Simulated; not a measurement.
# SnPbAu, r2SCAN: a self-consistent calculation at fixed positions

Program: an electronic-structure code (development build), plane waves with its own PAW datasets. The cell is a known structure type with other elements put in, then strained and with its atoms displaced. It was generated, and needn't be a real material.

## Input

Lengths are in Å, energies in eV and positions fractional. Keys for the starting density, mixing and convergence are left out.

```yaml
crystal:
  lattice:
    - [-0.018663, 3.439988, 3.337962]
    - [3.439782, -0.028138, 3.347438]
    - [3.470228, 3.479909, -0.058583]
  atoms:
    - { symbol: Sn, position: [0.498742, 0.480441, 0.511805] }
    - { symbol: Pb, position: [0.004618, 0.004579, 0.987304] }
    - { symbol: Au, position: [0.242214, 0.24532, 0.253398] }
kpoints:
  mp_grid: { grid: [5, 5, 5], shift: [0.0, 0.5, 0.0] }
magnetization:
  spin_polarized: false
scf:
  occupations: { method: fermi_dirac, width: 0.113 }
  lower_state_search: "off"
hamiltonian:
  pseudopotentials: { kind: paw }
  xc: r2scan
basis:
  ecutwfc: 500
```

## Result

- Free energy: -31123.1311 eV per cell, -10374.3770 eV per atom (its zero depends on the PAW datasets)
- Energy extrapolated to zero smearing: -31123.1031 eV per cell
- Valence electrons: 47
- k-points at the start of the run: 63
- Spin: not polarised

Electrons near each atom are the smooth valence density's integral over a sphere (radii in Å: Sn 1.40, Pb 1.40, Au 1.40). The spheres may overlap, only waves up to 11 Å⁻¹ are summed, and the values aren't ionic charges.

| Atom | Electrons |
|---|---|
| Sn 1 | 12.13 |
| Pb 2 | 12.00 |
| Au 3 | 17.87 |

Long-wave Fourier components of the smooth valence density, as its integral over the cell times exp(-iG·r), in electrons:

| h k l | d, Å | Re | Im |
|---|---|---|---|
| 0 0 1 | 4.017 | -0.76 | -12.9 |
| 0 1 0 | 3.970 | 0.04 | -15.8 |
| 1 0 0 | 3.955 | 0.24 | -14.6 |
| 1 1 1 | 3.926 | -1.26 | 13.8 |
| 1 0 1 | 3.474 | 4.50 | -0.53 |
| 0 1 1 | 3.464 | 4.49 | 0.77 |
| 1 1 0 | 3.371 | 4.34 | -0.32 |
| 1 1 2 | 2.457 | 22.0 | 0.82 |
| 1 -1 0 | 2.449 | 21.9 | -0.58 |
| 0 1 -1 | 2.443 | 21.7 | 1.15 |
| 1 0 -1 | 2.433 | 21.7 | 0.57 |
| 1 2 1 | 2.399 | 21.3 | 1.92 |
| 2 1 1 | 2.396 | 21.3 | 1.35 |
| 1 0 2 | 2.105 | -0.94 | 8.97 |

This state isn't known to be the ground state.
